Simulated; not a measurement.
# Dy2Si2, PBE: a self-consistent calculation at fixed positions

Program: an electronic-structure code (development build), plane waves with its own PAW datasets. The cell is a known structure type with other elements put in, at an estimated volume. It was generated, and needn't be a real material.

## Input

Lengths are in Å, energies in eV and positions fractional. Keys for the starting density, mixing and convergence are left out.

```yaml
crystal:
  lattice:
    - [4.69696882, 0.0, 0.0]
    - [2.34848391, -5.50897014, 0.0]
    - [0.0, 0.0, -3.92872702]
  atoms:
    - { symbol: Dy, position: [0.36, 0.28, 0.75], spin: 5.0 }
    - { symbol: Dy, position: [0.64, 0.72, 0.25], spin: 5.0 }
    - { symbol: Si, position: [0.066, 0.868, 0.75] }
    - { symbol: Si, position: [0.934, 0.132, 0.25] }
kpoints:
  mp_grid: { grid: [4, 3, 5], shift: [0.0, 0.0, 0.5] }
magnetization:
  spin_polarized: true
scf:
  occupations: { method: gaussian, width: 0.0409 }
hamiltonian:
  pseudopotentials: { kind: paw }
  xc: pbe
basis:
  ecutwfc: 420
```

## Result

- Free energy: -22484.9141 eV per cell, -5621.2285 eV per atom (its zero depends on the PAW datasets)
- Energy extrapolated to zero smearing: -22484.9040 eV per cell
- Valence electrons: 48
- k-points at the start of the run: 21
- Spin: collinear
- Total spin moment of the cell: about 9.6 μB

Electrons near each atom are the smooth valence density's integral over a sphere (radii in Å: Dy 1.40, Si 1.40). The spheres may overlap, only waves up to 11 Å⁻¹ are summed, and the values aren't ionic charges. The spin moments are the program's own, from other spheres that don't overlap.

| Atom | Electrons | Spin moment, μB |
|---|---|---|
| Dy 1 | 17.75 | 4.64 |
| Dy 2 | 17.75 | 4.64 |
| Si 3 | 3.31 | -0.02 |
| Si 4 | 3.31 | -0.02 |

Long-wave Fourier components of the smooth valence density, as its integral over the cell times exp(-iG·r), in electrons:

| h k l | d, Å | Re | Im |
|---|---|---|---|
| 0 1 0 | 5.509 | -2.56 | 0.00 |
| 1 0 0 | 4.321 | -15.7 | 0.00 |
| 1 1 0 | 4.321 | -15.7 | 0.00 |
| 0 1 1 | 3.199 | 23.8 | 0.00 |
| 0 1 -1 | 3.199 | -23.8 | 0.00 |
| 1 0 1 | 2.907 | 19.7 | 0.00 |
| 1 0 -1 | 2.907 | -19.7 | 0.00 |
| 1 1 1 | 2.907 | -19.7 | 0.00 |
| 1 1 -1 | 2.907 | 19.7 | 0.00 |
| 1 2 0 | 2.893 | 22.0 | 0.00 |
| 1 -1 0 | 2.893 | 22.0 | 0.00 |
| 0 2 0 | 2.755 | -22.3 | 0.00 |
| 2 1 0 | 2.349 | 21.2 | 0.00 |
| 1 2 1 | 2.330 | -10.4 | 0.00 |

This state isn't known to be the ground state. An open f shell has many self-consistent states, and a run often ends in a higher one.
